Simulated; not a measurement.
# SrFeN2, PBE with spin-orbit coupling: a self-consistent calculation at fixed positions

Program: an electronic-structure code (development build), plane waves with its own PAW datasets. The cell is a known structure type with other elements put in, then strained and with its atoms displaced. It was generated, and needn't be a real material.

## Input

Lengths are in Å, energies in eV and positions fractional. Keys for the starting density, mixing and convergence are left out.

```yaml
crystal:
  lattice:
    - [4.366282, -0.044469, -0.020765]
    - [-0.044469, 4.14231, 0.074303]
    - [-0.017902, 0.064058, 3.46861]
  atoms:
    - { symbol: Sr, position: [0.496407, 0.489749, 0.49105] }
    - { symbol: Fe, position: [0.004359, 0.005177, 0.010177], spin: 4, spin_axis: [-0.00516, 0.01846, 0.99982] }
    - { symbol: "N", position: [0.505318, 0.009918, 0.974059] }
    - { symbol: "N", position: [0.020113, 0.486169, 0.976271] }
kpoints:
  mp_grid: { grid: [4, 4, 5], shift: [0.0, 0.5, 0.5] }
magnetization:
  noncollinear: true
  spin_orbit: true
scf:
  occupations: { method: fermi_dirac, width: 0.0416 }
hamiltonian:
  pseudopotentials: { kind: paw_fr }
  xc: pbe
basis:
  ecutwfc: 420
```

## Result

- Free energy: -8792.7169 eV per cell, -2198.1792 eV per atom (its zero depends on the PAW datasets)
- Energy extrapolated to zero smearing: -8792.7072 eV per cell
- Valence electrons: 36
- k-points at the start of the run: 80
- Spin: spinor wavefunctions
- Total spin moment of the cell: about (0.4, -1.1, 4.0) μB

Electrons near each atom are the smooth valence density's integral over a sphere (radii in Å: Sr 1.40, Fe 1.40, N 1.02). The spheres may overlap, only waves up to 11 Å⁻¹ are summed, and the values aren't ionic charges. The spin moments are the program's own, under a smooth weight round each atom that overlaps its neighbours', so an atom can show some of a neighbour's spin and they needn't add up to the total.

| Atom | Electrons | Spin moment (x, y, z), μB |
|---|---|---|
| Sr 1 | 8.11 | 0.01, -0.01, 0.04 |
| Fe 2 | 15.39 | 0.29, -0.70, 2.72 |
| N 3 | 4.58 | 0.07, -0.17, 0.64 |
| N 4 | 4.62 | 0.06, -0.14, 0.55 |

Long-wave Fourier components of the smooth valence density, as its integral over the cell times exp(-iG·r), in electrons:

| h k l | d, Å | Re | Im |
|---|---|---|---|
| 1 0 0 | 4.365 | 6.60 | -0.91 |
| 0 1 0 | 4.140 | 6.67 | -1.48 |
| 0 0 1 | 3.467 | 14.1 | 0.11 |
| 1 -1 0 | 3.035 | 9.22 | 0.52 |
| 1 1 0 | 2.973 | 8.99 | 0.17 |
| 1 0 -1 | 2.727 | 14.7 | 0.00 |
| 0 1 1 | 2.707 | 14.7 | -0.94 |
| 1 0 1 | 2.703 | 14.7 | -0.97 |
| 0 1 -1 | 2.612 | 14.2 | -0.14 |
| 1 -1 -1 | 2.322 | 1.44 | 2.22 |
| 1 1 1 | 2.279 | 1.34 | -2.04 |
| 1 -1 1 | 2.247 | 1.51 | -0.89 |
| 1 1 -1 | 2.235 | 1.62 | 1.01 |
| 2 0 0 | 2.183 | 16.5 | -1.11 |

This state isn't known to be the ground state.
